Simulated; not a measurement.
# Se6Tl6B2, PBE: a self-consistent calculation at fixed positions

Program: an electronic-structure code (development build), plane waves with its own PAW datasets. The cell is a slab in vacuum. It was generated, and needn't be a real material.

## Input

Lengths are in Å, energies in eV and positions fractional. Keys for the starting density, mixing and convergence are left out.

```yaml
crystal:
  lattice:
    - [9.145882, 0.0, 0.0]
    - [0.196038, -10.059507, 0.0]
    - [0.0, 0.0, 16.080319]
  atoms:
    - { symbol: Se, position: [0.247034, 0.24295, 0.12526] }
    - { symbol: Se, position: [0.460994, 0.723318, 0.049965] }
    - { symbol: Se, position: [0.833682, 0.085049, 0.195008] }
    - { symbol: Se, position: [0.470641, 0.585695, 0.236655] }
    - { symbol: Se, position: [0.435177, 0.921069, 0.234087] }
    - { symbol: Se, position: [0.824432, 0.396059, 0.196521] }
    - { symbol: Tl, position: [0.180361, 0.551284, 0.109415] }
    - { symbol: Tl, position: [0.511874, 0.04622, 0.083806] }
    - { symbol: Tl, position: [0.502688, 0.46073, 0.095272] }
    - { symbol: Tl, position: [0.160023, 0.969718, 0.100787] }
    - { symbol: Tl, position: [0.890709, 0.26495, 0.047243] }
    - { symbol: Tl, position: [0.782162, 0.746242, 0.129114] }
    - { symbol: B, position: [0.245042, 0.248123, 0.009346] }
    - { symbol: B, position: [0.432649, 0.775883, 0.192884] }
kpoints:
  mp_grid: { grid: [2, 2, 1], shift: [0.5, 0.5, 0.0] }
magnetization:
  spin_polarized: false
scf:
  occupations: { method: fermi_dirac }
  lower_state_search: "off"
hamiltonian:
  pseudopotentials: { kind: paw }
  xc: pbe
basis:
  ecutwfc: 420
```

## Result

- Free energy: -101785.9886 eV per cell, -7270.4278 eV per atom (its zero depends on the PAW datasets)
- Energy extrapolated to zero smearing: -101785.8659 eV per cell
- Valence electrons: 180
- k-points at the start of the run: 2
- Spin: not polarised

Electrons near each atom are the smooth valence density's integral over a sphere (radii in Å: Se 1.40, Tl 1.40, B 1.15). The spheres may overlap, only waves up to 11 Å⁻¹ are summed, and the values aren't ionic charges.

| Atom | Electrons |
|---|---|
| Se 1 | 15.20 |
| Se 2 | 14.92 |
| Se 3 | 14.68 |
| Se 4 | 15.05 |
| Se 5 | 15.50 |
| Se 6 | 14.70 |
| Tl 7 | 11.15 |
| Tl 8 | 11.20 |
| Tl 9 | 11.32 |
| Tl 10 | 11.16 |
| Tl 11 | 11.20 |
| Tl 12 | 11.10 |
| B 13 | 2.46 |
| B 14 | 3.42 |

Long-wave Fourier components of the smooth valence density, as the integral over the cell of the density times exp(-iG·r), in electrons:

| h k l | d, Å | Re | Im |
|---|---|---|---|
| 0 0 1 | 16.080 | 105 | -122 |
| 0 1 0 | 10.059 | -1.28 | -2.77 |
| 1 0 0 | 9.144 | -32.4 | -5.34 |
| 0 1 1 | 8.528 | -0.71 | -6.13 |
| 0 1 -1 | 8.528 | -1.88 | -6.67 |
| 0 0 2 | 8.040 | -15.4 | -112 |
| 1 0 1 | 7.949 | -11.1 | 13.4 |
| 1 0 -1 | 7.949 | -15.0 | -32.2 |
| 1 1 0 | 6.833 | 11.9 | -38.9 |
| 1 -1 0 | 6.702 | -3.05 | 33.8 |
| 1 1 1 | 6.289 | -23.8 | -28.0 |
| 1 1 -1 | 6.289 | 27.9 | -8.31 |
| 0 1 2 | 6.281 | -8.65 | -4.20 |
| 0 1 -2 | 6.281 | 5.93 | -5.78 |

This state isn't known to be the ground state.
